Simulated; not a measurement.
# Sn2I4O10, r2SCAN: a self-consistent calculation at fixed positions

Program: an electronic-structure code (development build), plane waves with its own PAW datasets. The cell is a known structure type with other elements put in, at an estimated volume. It was generated, and needn't be a real material.

## Input

Lengths are in Å, energies in eV and positions fractional. Keys for the starting density, mixing and convergence are left out.

```yaml
crystal:
  lattice:
    - [4.426443, 6.244132, 0.0]
    - [4.426443, -6.244132, 0.0]
    - [3.2585, 0.0, -5.78763]
  atoms:
    - { symbol: Sn, position: [0.58867, 0.41133, 0.75] }
    - { symbol: Sn, position: [0.41133, 0.58867, 0.25] }
    - { symbol: I, position: [0.28494, 0.00388, 0.38141] }
    - { symbol: I, position: [0.99612, 0.71506, 0.11859] }
    - { symbol: I, position: [0.71506, 0.99612, 0.61859] }
    - { symbol: I, position: [0.00388, 0.28494, 0.88141] }
    - { symbol: O, position: [0.4752, 0.9204, 0.2771] }
    - { symbol: O, position: [0.0796, 0.5248, 0.2229] }
    - { symbol: O, position: [0.5248, 0.0796, 0.7229] }
    - { symbol: O, position: [0.9204, 0.4752, 0.7771] }
    - { symbol: O, position: [0.4043, 0.2749, 0.1825] }
    - { symbol: O, position: [0.7251, 0.5957, 0.3175] }
    - { symbol: O, position: [0.5957, 0.7251, 0.8175] }
    - { symbol: O, position: [0.2749, 0.4043, 0.6825] }
    - { symbol: O, position: [0.0865, 0.9135, 0.25] }
    - { symbol: O, position: [0.9135, 0.0865, 0.75] }
kpoints:
  mp_grid: { grid: [3, 3, 3], shift: [0.5, 0.5, 0.0] }
magnetization:
  spin_polarized: false
scf:
  occupations: { method: fermi_dirac, width: 0.0655 }
  lower_state_search: "off"
hamiltonian:
  pseudopotentials: { kind: paw }
  xc: r2scan
basis:
  ecutwfc: 500
```

## Result

- Free energy: -47850.0635 eV per cell, -2990.6290 eV per atom (its zero depends on the PAW datasets)
- Energy extrapolated to zero smearing: -47850.0519 eV per cell
- Valence electrons: 156
- k-points at the start of the run: 10
- Spin: not polarised

Electrons near each atom are the smooth valence density's integral over a sphere (radii in Å: Sn 1.40, I 1.40, O 0.95). The spheres may overlap, only waves up to 11 Å⁻¹ are summed, and the values aren't ionic charges.

| Atom | Electrons |
|---|---|
| Sn 1 | 11.86 |
| Sn 2 | 11.86 |
| I 3 | 15.76 |
| I 4 | 15.76 |
| I 5 | 15.76 |
| I 6 | 15.76 |
| O 7 | 5.71 |
| O 8 | 5.71 |
| O 9 | 5.71 |
| O 10 | 5.71 |
| O 11 | 5.72 |
| O 12 | 5.72 |
| O 13 | 5.72 |
| O 14 | 5.72 |
| O 15 | 5.72 |
| O 16 | 5.72 |

Long-wave Fourier components of the smooth valence density, as its integral over the cell times exp(-iG·r), in electrons:

| h k l | d, Å | Re | Im |
|---|---|---|---|
| 0 1 0 | 6.563 | -0.11 | 0.00 |
| 1 0 0 | 6.563 | -0.11 | 0.00 |
| 1 -1 0 | 6.244 | -1.28 | 0.00 |
| 0 1 1 | 5.671 | 12.9 | 0.00 |
| 1 0 1 | 5.671 | -12.9 | 0.00 |
| 1 -1 1 | 4.245 | -30.9 | 0.00 |
| 1 -1 -1 | 4.245 | 30.9 | 0.00 |
| 1 1 0 | 3.857 | -6.89 | 0.00 |
| 1 -2 0 | 3.663 | -23.9 | 0.00 |
| 2 -1 0 | 3.663 | -23.9 | 0.00 |
| 0 1 -1 | 3.650 | -52.9 | 0.00 |
| 1 0 -1 | 3.650 | 52.9 | 0.00 |
| 0 2 1 | 3.563 | -51.3 | 0.00 |
| 2 0 1 | 3.563 | 51.3 | 0.00 |

This state isn't known to be the ground state.
